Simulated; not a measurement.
# Tl3LuPb2Li6, PBE: a self-consistent calculation at fixed positions

Program: an electronic-structure code (development build), plane waves with its own PAW datasets. The cell is a stack of two films. It was generated, and needn't be a real material.

## Input

Lengths are in Å, energies in eV and positions fractional. Keys for the starting density, mixing and convergence are left out.

```yaml
crystal:
  lattice:
    - [4.648404, 0.007817, 0.04587]
    - [-0.007817, -4.484216, 0.025415]
    - [0.119787, -0.06637, 11.819208]
  atoms:
    - { symbol: Tl, position: [0.81336, 0.035184, 0.097425] }
    - { symbol: Tl, position: [0.297062, 0.046119, 0.277728] }
    - { symbol: Tl, position: [0.28769, 0.570605, 0.10035] }
    - { symbol: Lu, position: [0.828061, 0.519944, 0.26409] }
    - { symbol: Pb, position: [0.472798, 0.574879, 0.472562] }
    - { symbol: Pb, position: [0.944994, 0.082733, 0.795092] }
    - { symbol: Li, position: [0.001329, 0.073938, 0.521652] }
    - { symbol: Li, position: [0.456106, 0.529748, 0.763923] }
    - { symbol: Li, position: [0.976587, 0.518929, 0.624601] }
    - { symbol: Li, position: [0.497966, 0.089099, 0.887571] }
    - { symbol: Li, position: [0.544528, 0.107793, 0.630998] }
    - { symbol: Li, position: [0.987026, 0.544596, 0.902603] }
kpoints:
  mp_grid: { grid: [4, 4, 2], shift: [0.0, 0.5, 0.0] }
magnetization:
  spin_polarized: false
scf:
  occupations: { method: fermi_dirac, width: 0.0453 }
  lower_state_search: "off"
hamiltonian:
  pseudopotentials: { kind: paw }
  xc: pbe
basis:
  ecutwfc: 420
```

## Result

- Free energy: -74106.1206 eV per cell, -6175.5100 eV per atom (its zero depends on the PAW datasets)
- Energy extrapolated to zero smearing: -74106.1070 eV per cell
- Valence electrons: 110
- k-points at the start of the run: 16
- Spin: not polarised

Electrons near each atom are the smooth valence density's integral over a sphere (radii in Å: Tl 1.40, Lu 1.40, Pb 1.40, Li 1.40). The spheres may overlap, only waves up to 11 Å⁻¹ are summed, and the values aren't ionic charges.

| Atom | Electrons |
|---|---|
| Tl 1 | 11.41 |
| Tl 2 | 11.42 |
| Tl 3 | 11.42 |
| Lu 4 | 22.93 |
| Pb 5 | 12.12 |
| Pb 6 | 12.25 |
| Li 7 | 2.58 |
| Li 8 | 2.61 |
| Li 9 | 2.74 |
| Li 10 | 2.94 |
| Li 11 | 2.78 |
| Li 12 | 2.88 |

Long-wave Fourier components of the smooth valence density, as its integral over the cell times exp(-iG·r), in electrons:

| h k l | d, Å | Re | Im |
|---|---|---|---|
| 0 0 1 | 11.817 | 4.41 | -29.3 |
| 0 0 2 | 5.908 | -23.0 | -3.04 |
| 1 0 0 | 4.648 | 8.18 | 10.9 |
| 0 1 0 | 4.484 | -11.7 | -1.00 |
| 1 0 1 | 4.355 | 15.9 | 3.09 |
| 1 0 -1 | 4.296 | 6.05 | 0.54 |
| 0 1 1 | 4.208 | 17.6 | 15.9 |
| 0 1 -1 | 4.177 | 2.31 | -21.2 |
| 0 0 3 | 3.939 | -12.0 | 4.26 |
| 1 0 2 | 3.689 | -18.2 | -12.4 |
| 1 0 -2 | 3.618 | -16.0 | -12.4 |
| 0 1 2 | 3.591 | 2.85 | 6.73 |
| 0 1 -2 | 3.553 | -1.55 | 6.79 |
| 1 -1 0 | 3.233 | 1.43 | 0.25 |

This state isn't known to be the ground state.
